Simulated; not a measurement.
# Ga2Zr, a composed functional: a self-consistent calculation at fixed positions

Program: an electronic-structure code (development build), plane waves with its own PAW datasets. The cell is a known structure type with other elements put in, at an estimated volume. It was generated, and needn't be a real material.

## Input

Lengths are in Å, energies in eV and positions fractional. Keys for the starting density, mixing and convergence are left out.

```yaml
crystal:
  lattice:
    - [1.995133, 3.455671, 0.0]
    - [-1.995133, 3.455671, 0.0]
    - [0.0, 0.0, 3.88219]
  atoms:
    - { symbol: Ga, position: [0.3333, 0.3334, 0.5] }
    - { symbol: Ga, position: [0.6666, 0.6667, 0.5] }
    - { symbol: Zr, position: [0.0, 0.0, 0.0] }
kpoints:
  mp_grid: { grid: [5, 5, 5], shift: [0.0, 0.0, 0.0] }
magnetization:
  spin_polarized: false
scf:
  occupations: { method: fermi_dirac, width: 0.0133 }
  lower_state_search: "off"
hamiltonian:
  pseudopotentials: { kind: paw }
  xc: { exchange: r2scan, correlation: pbesol }
basis:
  ecutwfc: 500
```

## Result

- Free energy: -11794.3180 eV per cell, -3931.4393 eV per atom (its zero depends on the PAW datasets)
- Energy extrapolated to zero smearing: -11794.3180 eV per cell
- Valence electrons: 38
- k-points at the start of the run: 27
- Spin: not polarised

Electrons near each atom are the smooth valence density's integral over a sphere (radii in Å: Ga 1.40, Zr 1.40). The spheres may overlap, only waves up to 11 Å⁻¹ are summed, and the values aren't ionic charges.

| Atom | Electrons |
|---|---|
| Ga 1 | 12.53 |
| Ga 2 | 12.53 |
| Zr 3 | 9.88 |

Long-wave Fourier components of the smooth valence density, as the integral over the cell of the density times exp(-iG·r), in electrons:

| h k l | d, Å | Re | Im |
|---|---|---|---|
| 0 0 1 | 3.882 | -13.0 | 0.00 |
| 0 1 0 | 3.456 | -3.04 | 0.00 |
| 1 0 0 | 3.456 | -3.04 | 0.00 |
| 1 1 0 | 3.456 | -3.03 | 0.00 |
| 0 1 1 | 2.581 | 13.1 | 0.00 |
| 0 1 -1 | 2.581 | 13.1 | 0.00 |
| 1 0 1 | 2.581 | 13.1 | 0.00 |
| 1 0 -1 | 2.581 | 13.1 | 0.00 |
| 1 1 1 | 2.581 | 13.1 | 0.00 |
| 1 1 -1 | 2.581 | 13.1 | 0.00 |
| 1 -1 0 | 1.995 | 16.9 | 0.01 |
| 1 2 0 | 1.995 | 16.9 | 0.00 |
| 2 1 0 | 1.995 | 16.9 | 0.00 |
| 0 0 2 | 1.941 | 16.4 | 0.00 |

This state isn't known to be the ground state.
